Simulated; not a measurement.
# Cd, r2SCAN: a self-consistent calculation at fixed positions

Program: an electronic-structure code (development build), plane waves with its own PAW datasets. The cell is a known structure type with other elements put in, at an estimated volume. It was generated, and needn't be a real material.

## Input

Lengths are in Å, energies in eV and positions fractional. Keys for the starting density, mixing and convergence are left out.

```yaml
crystal:
  lattice:
    - [-2.252721, 2.252721, 2.252721]
    - [2.252721, -2.252721, 2.252721]
    - [2.252721, 2.252721, -2.252721]
  atoms:
    - { symbol: Cd, position: [0.0, 0.0, 0.0] }
kpoints:
  mp_grid: { grid: [6, 6, 6], shift: [0.0, 0.0, 0.0] }
magnetization:
  spin_polarized: false
scf:
  occupations: { method: cold, width: 0.0167 }
  lower_state_search: "off"
hamiltonian:
  pseudopotentials: { kind: paw }
  xc: r2scan
basis:
  ecutwfc: 500
```

## Result

- Free energy: -8267.5064 eV per cell, -8267.5064 eV per atom (its zero depends on the PAW datasets)
- Energy extrapolated to zero smearing: -8267.5064 eV per cell
- Valence electrons: 20
- k-points at the start of the run: 16
- Spin: not polarised

Electrons near each atom are the smooth valence density's integral over a sphere (radii in Å: Cd 1.40). The spheres may overlap, only waves up to 11 Å⁻¹ are summed, and the values aren't ionic charges.

| Atom | Electrons |
|---|---|
| Cd 1 | 18.56 |

Long-wave Fourier components of the smooth valence density, as its integral over the cell times exp(-iG·r), in electrons:

| h k l | d, Å | Re | Im |
|---|---|---|---|
| 0 0 1 | 3.186 | 14.0 | 0.00 |
| 0 1 0 | 3.186 | 14.0 | 0.00 |
| 0 1 -1 | 3.186 | 14.0 | 0.00 |
| 1 0 0 | 3.186 | 14.0 | 0.00 |
| 1 0 -1 | 3.186 | 14.0 | 0.00 |
| 1 -1 0 | 3.186 | 14.0 | 0.00 |
| 1 1 -1 | 2.253 | 10.6 | 0.00 |
| 1 -1 1 | 2.253 | 10.6 | 0.00 |
| 1 -1 -1 | 2.253 | 10.6 | 0.00 |
| 0 1 1 | 1.839 | 8.32 | 0.00 |
| 0 1 -2 | 1.839 | 8.32 | 0.00 |
| 0 2 -1 | 1.839 | 8.32 | 0.00 |
| 1 0 1 | 1.839 | 8.32 | 0.00 |
| 1 0 -2 | 1.839 | 8.32 | 0.00 |

This state isn't known to be the ground state.
